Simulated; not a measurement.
# N4Li4H8, a composed functional: a self-consistent calculation at fixed positions

Program: an electronic-structure code (development build), plane waves with its own PAW datasets. The cell matches entry 4124005 of the Crystallography Open Database, at 1.002 times its volume per atom.

## Input

Lengths are in Å, energies in eV and positions fractional. Keys for the starting density, mixing and convergence are left out.

```yaml
crystal:
  lattice:
    - [-2.52290045, 2.52290045, 5.11583838]
    - [2.52290045, -2.52290045, 5.11583838]
    - [2.52290045, 2.52290045, -5.11583838]
  atoms:
    - { symbol: "N", position: [0.641, 0.653, 0.52] }
    - { symbol: "N", position: [0.347, 0.867, 0.988] }
    - { symbol: "N", position: [0.133, 0.121, 0.48] }
    - { symbol: "N", position: [0.879, 0.359, 0.012] }
    - { symbol: Li, position: [0.503, 0.003, 0.5] }
    - { symbol: Li, position: [0.997, 0.497, 0.5] }
    - { symbol: H, position: [0.532, 0.512, 0.28] }
    - { symbol: H, position: [0.488, 0.768, 0.02] }
    - { symbol: H, position: [0.232, 0.252, 0.72] }
    - { symbol: H, position: [0.748, 0.468, 0.98] }
    - { symbol: H, position: [0.626, 0.576, 0.59] }
    - { symbol: H, position: [0.424, 0.014, 0.05] }
    - { symbol: H, position: [0.986, 0.036, 0.41] }
    - { symbol: H, position: [0.964, 0.374, 0.95] }
    - { symbol: Li, position: [0.0, 0.0, 0.0] }
    - { symbol: Li, position: [0.25, 0.75, 0.5] }
kpoints:
  mp_grid: { grid: [4, 4, 5], shift: [0.5, 0.5, 0.0] }
magnetization:
  spin_polarized: false
scf:
  occupations: { method: fermi_dirac }
  lower_state_search: "off"
hamiltonian:
  pseudopotentials: { kind: paw }
  xc: { exchange: { pbe: 0.47, rpw86: 0.53 }, correlation: lyp }
basis:
  ecutwfc: 420
```

## Result

- Free energy: -2500.8457 eV per cell, -156.3029 eV per atom (its zero depends on the PAW datasets)
- Energy extrapolated to zero smearing: -2500.8457 eV per cell
- Valence electrons: 40
- k-points at the start of the run: 40
- Spin: not polarised

Electrons near each atom are the smooth valence density's integral over a sphere (radii in Å: N 1.02, Li 1.40, H 0.66). The spheres may overlap, only waves up to 11 Å⁻¹ are summed, and the values aren't ionic charges.

| Atom | Electrons |
|---|---|
| N 1 | 5.59 |
| N 2 | 5.59 |
| N 3 | 5.59 |
| N 4 | 5.59 |
| Li 5 | 3.19 |
| Li 6 | 3.19 |
| H 7 | 1.33 |
| H 8 | 1.33 |
| H 9 | 1.33 |
| H 10 | 1.33 |
| H 11 | 1.25 |
| H 12 | 1.25 |
| H 13 | 1.25 |
| H 14 | 1.25 |
| Li 15 | 3.36 |
| Li 16 | 2.96 |

Long-wave Fourier components of the smooth valence density, as its integral over the cell times exp(-iG·r), in electrons:

| h k l | d, Å | Re | Im |
|---|---|---|---|
| 1 1 -1 | 5.116 | 5.62 | 0.00 |
| 0 1 0 | 4.525 | 2.14 | 2.14 |
| 0 1 -1 | 4.525 | 2.14 | -2.14 |
| 1 0 0 | 4.525 | 2.14 | -2.14 |
| 1 0 -1 | 4.525 | 2.14 | 2.14 |
| 0 0 1 | 3.568 | -3.14 | 0.00 |
| 1 -1 0 | 3.568 | -3.14 | 0.00 |
| 0 2 -1 | 2.926 | -0.01 | 16.7 |
| 1 1 0 | 2.926 | -0.01 | -16.7 |
| 1 1 -2 | 2.926 | -0.01 | -16.7 |
| 2 0 -1 | 2.926 | -0.01 | 16.7 |
| 1 2 -2 | 2.826 | 1.79 | 1.48 |
| 1 2 -1 | 2.826 | 1.79 | -1.48 |
| 2 1 -2 | 2.826 | 1.79 | -1.48 |

This state isn't known to be the ground state.
